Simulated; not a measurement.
# Ba4Y4Ag4Te12, r2SCAN: a self-consistent calculation at fixed positions

Program: an electronic-structure code (development build), plane waves with its own PAW datasets. The cell is a slab in vacuum. It was generated, and needn't be a real material.

## Input

Lengths are in Å, energies in eV and positions fractional. Keys for the starting density, mixing and convergence are left out.

```yaml
crystal:
  lattice:
    - [7.615336, 0.0, 0.0]
    - [1.386452, -4.237404, 0.0]
    - [0.0, 0.0, 32.141525]
  atoms:
    - { symbol: Ba, position: [0.510361, 0.769749, 0.143452] }
    - { symbol: Ba, position: [0.47481, 0.831437, 0.491041] }
    - { symbol: Ba, position: [0.493149, 0.296026, 0.317135] }
    - { symbol: Ba, position: [0.498297, 0.360781, 0.674561] }
    - { symbol: "Y", position: [0.99802, 0.065925, 0.226658] }
    - { symbol: "Y", position: [0.003211, 0.112401, 0.582145] }
    - { symbol: "Y", position: [0.007346, 0.979266, 0.055371] }
    - { symbol: "Y", position: [0.978483, 0.053711, 0.411372] }
    - { symbol: Ag, position: [0.058536, 0.504523, 0.134467] }
    - { symbol: Ag, position: [0.062995, 0.521729, 0.493151] }
    - { symbol: Ag, position: [0.965921, 0.583214, 0.318844] }
    - { symbol: Ag, position: [0.933978, 0.608374, 0.672395] }
    - { symbol: Te, position: [0.280927, 0.320805, 0.210348] }
    - { symbol: Te, position: [0.274378, 0.427517, 0.566985] }
    - { symbol: Te, position: [0.734471, 0.65648, 0.035177] }
    - { symbol: Te, position: [0.726079, 0.689324, 0.388778] }
    - { symbol: Te, position: [0.71117, 0.657381, 0.252564] }
    - { symbol: Te, position: [0.727376, 0.703422, 0.597766] }
    - { symbol: Te, position: [0.267896, 0.33352, 0.069631] }
    - { symbol: Te, position: [0.274448, 0.461226, 0.428403] }
    - { symbol: Te, position: [0.867343, 0.046035, 0.140567] }
    - { symbol: Te, position: [0.823172, 0.129819, 0.494753] }
    - { symbol: Te, position: [0.135613, 0.005213, 0.321448] }
    - { symbol: Te, position: [0.123165, 0.022413, 0.667158] }
kpoints:
  mp_grid: { grid: [3, 4, 1], shift: [0.5, 0.5, 0.0] }
magnetization:
  spin_polarized: false
scf:
  occupations: { method: fermi_dirac }
  lower_state_search: "off"
hamiltonian:
  pseudopotentials: { kind: paw }
  xc: r2scan
basis:
  ecutwfc: 500
```

## Result

- Free energy: -153680.1883 eV per cell, -6403.3412 eV per atom (its zero depends on the PAW datasets)
- Energy extrapolated to zero smearing: -153680.1228 eV per cell
- Valence electrons: 352
- k-points at the start of the run: 6
- Spin: not polarised

Electrons near each atom are the smooth valence density's integral over a sphere (radii in Å: Ba 1.40, Y 1.40, Ag 1.40, Te 1.40). The spheres may overlap, only waves up to 11 Å⁻¹ are summed, and the values aren't ionic charges.

| Atom | Electrons |
|---|---|
| Ba 1 | 7.34 |
| Ba 2 | 7.37 |
| Ba 3 | 7.34 |
| Ba 4 | 7.30 |
| Y 5 | 8.81 |
| Y 6 | 8.88 |
| Y 7 | 8.83 |
| Y 8 | 8.83 |
| Ag 9 | 18.33 |
| Ag 10 | 18.18 |
| Ag 11 | 18.27 |
| Ag 12 | 18.14 |
| Te 13 | 14.28 |
| Te 14 | 14.26 |
| Te 15 | 14.14 |
| Te 16 | 14.28 |
| Te 17 | 14.25 |
| Te 18 | 14.24 |
| Te 19 | 14.28 |
| Te 20 | 14.31 |
| Te 21 | 14.44 |
| Te 22 | 14.32 |
| Te 23 | 14.39 |
| Te 24 | 14.32 |

Long-wave Fourier components of the smooth valence density, as its integral over the cell times exp(-iG·r), in electrons:

| h k l | d, Å | Re | Im |
|---|---|---|---|
| 0 0 1 | 32.142 | -83.4 | -95.3 |
| 0 0 2 | 16.071 | 15.3 | -76.5 |
| 0 0 3 | 10.714 | 16.4 | -15.2 |
| 0 0 4 | 8.035 | -23.3 | -6.70 |
| 1 0 0 | 7.238 | 89.4 | 0.04 |
| 1 0 1 | 7.061 | -23.2 | -17.1 |
| 1 0 -1 | 7.061 | -20.3 | 22.1 |
| 1 0 2 | 6.599 | -8.39 | -23.1 |
| 1 0 -2 | 6.599 | 3.60 | 24.2 |
| 0 0 5 | 6.428 | -32.7 | -30.0 |
| 1 0 3 | 5.997 | 2.72 | 4.93 |
| 1 0 -3 | 5.997 | 13.2 | 26.8 |
| 1 0 4 | 5.378 | -12.5 | 3.50 |
| 1 0 -4 | 5.378 | -20.3 | 1.59 |

This state isn't known to be the ground state.
